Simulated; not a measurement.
# LaGe4, PBEsol: a self-consistent calculation at fixed positions

Program: an electronic-structure code (development build), plane waves with its own PAW datasets. The cell is a slab in vacuum. It was generated, and needn't be a real material.

## Input

Lengths are in Å, energies in eV and positions fractional. Keys for the starting density, mixing and convergence are left out.

```yaml
crystal:
  lattice:
    - [4.453491, 0.0, 0.0]
    - [0.077328, -4.430599, 0.0]
    - [0.0, 0.0, 20.21214246]
  atoms:
    - { symbol: La, position: [0.280573, 0.657439, 0.54891459] }
    - { symbol: Ge, position: [0.870264, 0.187299, 0.46550869] }
    - { symbol: Ge, position: [0.908451, 0.185038, 0.57946071] }
    - { symbol: Ge, position: [0.32019, 0.198419, 0.42053929] }
    - { symbol: Ge, position: [0.877203, 0.652047, 0.42088011] }
kpoints:
  mp_grid: { grid: [4, 4, 1], shift: [0.5, 0.5, 0.0] }
magnetization:
  spin_polarized: false
scf:
  occupations: { method: fermi_dirac }
  lower_state_search: "off"
hamiltonian:
  pseudopotentials: { kind: paw }
  xc: pbesol
efield:
  axis: 3
  dipole_correction: true
  amplitude: 0.13
basis:
  ecutwfc: 420
```

## Result

- Free energy: -23172.7709 eV per cell, -4634.5542 eV per atom (its zero depends on the PAW datasets)
- Energy extrapolated to zero smearing: -23172.6773 eV per cell
- Valence electrons: 67
- k-points at the start of the run: 8
- Spin: not polarised

Electrons near each atom are the smooth valence density's integral over a sphere (radii in Å: La 1.40, Ge 1.40). The spheres may overlap, only waves up to 11 Å⁻¹ are summed, and the values aren't ionic charges.

| Atom | Electrons |
|---|---|
| La 1 | 8.26 |
| Ge 2 | 13.56 |
| Ge 3 | 13.03 |
| Ge 4 | 12.96 |
| Ge 5 | 12.95 |

Long-wave Fourier components of the smooth valence density, as its integral over the cell times exp(-iG·r), in electrons:

| h k l | d, Å | Re | Im |
|---|---|---|---|
| 0 0 1 | 20.212 | -60.2 | -6.39 |
| 0 0 2 | 10.106 | 42.1 | 11.2 |
| 0 0 3 | 6.737 | -18.4 | -13.5 |
| 0 0 4 | 5.053 | -4.49 | 13.0 |
| 1 0 0 | 4.453 | 19.9 | 5.91 |
| 0 1 0 | 4.431 | 2.44 | -17.3 |
| 1 0 1 | 4.348 | -18.5 | -4.49 |
| 1 0 -1 | 4.348 | -17.5 | -6.61 |
| 0 1 1 | 4.328 | -1.83 | 17.4 |
| 0 1 -1 | 4.328 | -2.81 | 14.2 |
| 1 0 2 | 4.075 | 13.3 | 3.13 |
| 1 0 -2 | 4.075 | 12.6 | 6.01 |
| 0 1 2 | 4.058 | 1.73 | -14.1 |
| 0 1 -2 | 4.058 | 2.24 | -9.09 |

This state isn't known to be the ground state.
